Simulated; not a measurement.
# Sr4NH, PBE: a self-consistent calculation at fixed positions

Program: an electronic-structure code (development build), plane waves with its own PAW datasets. The cell is a crystal's, with a point defect. It was generated, and needn't be a real material.

## Input

Lengths are in Å, energies in eV and positions fractional. Keys for the starting density, mixing and convergence are left out.

```yaml
crystal:
  lattice:
    - [5.683371, 3.225953, 0.023257]
    - [-1.925214, 3.279226, -0.032104]
    - [1.942499, 1.038712, 6.53004]
  atoms:
    - { symbol: Sr, position: [0.207972, 0.566665, 0.768662] }
    - { symbol: Sr, position: [0.739779, 0.969268, 0.7802] }
    - { symbol: Sr, position: [0.25836, 0.951426, 0.172169] }
    - { symbol: Sr, position: [0.741615, 0.50345, 0.157825] }
    - { symbol: "N", position: [0.063534, 0.018568, 0.952004] }
    - { symbol: H, position: [0.466159, 0.520419, 0.023461] }
kpoints:
  mp_grid: { grid: [3, 5, 3], shift: [0.5, 0.5, 0.0] }
magnetization:
  spin_polarized: false
scf:
  occupations: { method: fermi_dirac }
  lower_state_search: "off"
hamiltonian:
  pseudopotentials: { kind: paw }
  xc: pbe
basis:
  ecutwfc: 420
```

## Result

- Free energy: -14576.5580 eV per cell, -2429.4263 eV per atom (its zero depends on the PAW datasets)
- Energy extrapolated to zero smearing: -14576.4836 eV per cell
- Valence electrons: 46
- k-points at the start of the run: 23
- Spin: not polarised

Electrons near each atom are the smooth valence density's integral over a sphere (radii in Å: Sr 1.40, N 1.02, H 0.66). The spheres may overlap, only waves up to 11 Å⁻¹ are summed, and the values aren't ionic charges.

| Atom | Electrons |
|---|---|
| Sr 1 | 8.34 |
| Sr 2 | 8.13 |
| Sr 3 | 8.24 |
| Sr 4 | 8.13 |
| N 5 | 4.81 |
| H 6 | 0.68 |

Long-wave Fourier components of the smooth valence density, as its integral over the cell times exp(-iG·r), in electrons:

| h k l | d, Å | Re | Im |
|---|---|---|---|
| 0 0 1 | 6.521 | 16.3 | 3.36 |
| 1 0 0 | 6.185 | 4.22 | -1.81 |
| 1 0 1 | 5.451 | 3.01 | 2.83 |
| 1 0 -1 | 3.903 | 2.59 | -3.98 |
| 0 1 0 | 3.802 | 3.39 | 4.98 |
| 1 0 2 | 3.367 | 1.94 | 2.58 |
| 0 1 -1 | 3.309 | 4.25 | -0.37 |
| 0 0 2 | 3.261 | -10.4 | -3.88 |
| 0 1 1 | 3.260 | 1.39 | 2.22 |
| 1 -1 0 | 3.251 | 0.46 | -1.67 |
| 1 1 0 | 3.227 | 4.99 | -1.90 |
| 2 0 1 | 3.226 | 0.79 | -2.84 |
| 1 -1 1 | 3.150 | -13.0 | -4.44 |
| 2 0 0 | 3.092 | -15.2 | -5.39 |

This state isn't known to be the ground state.
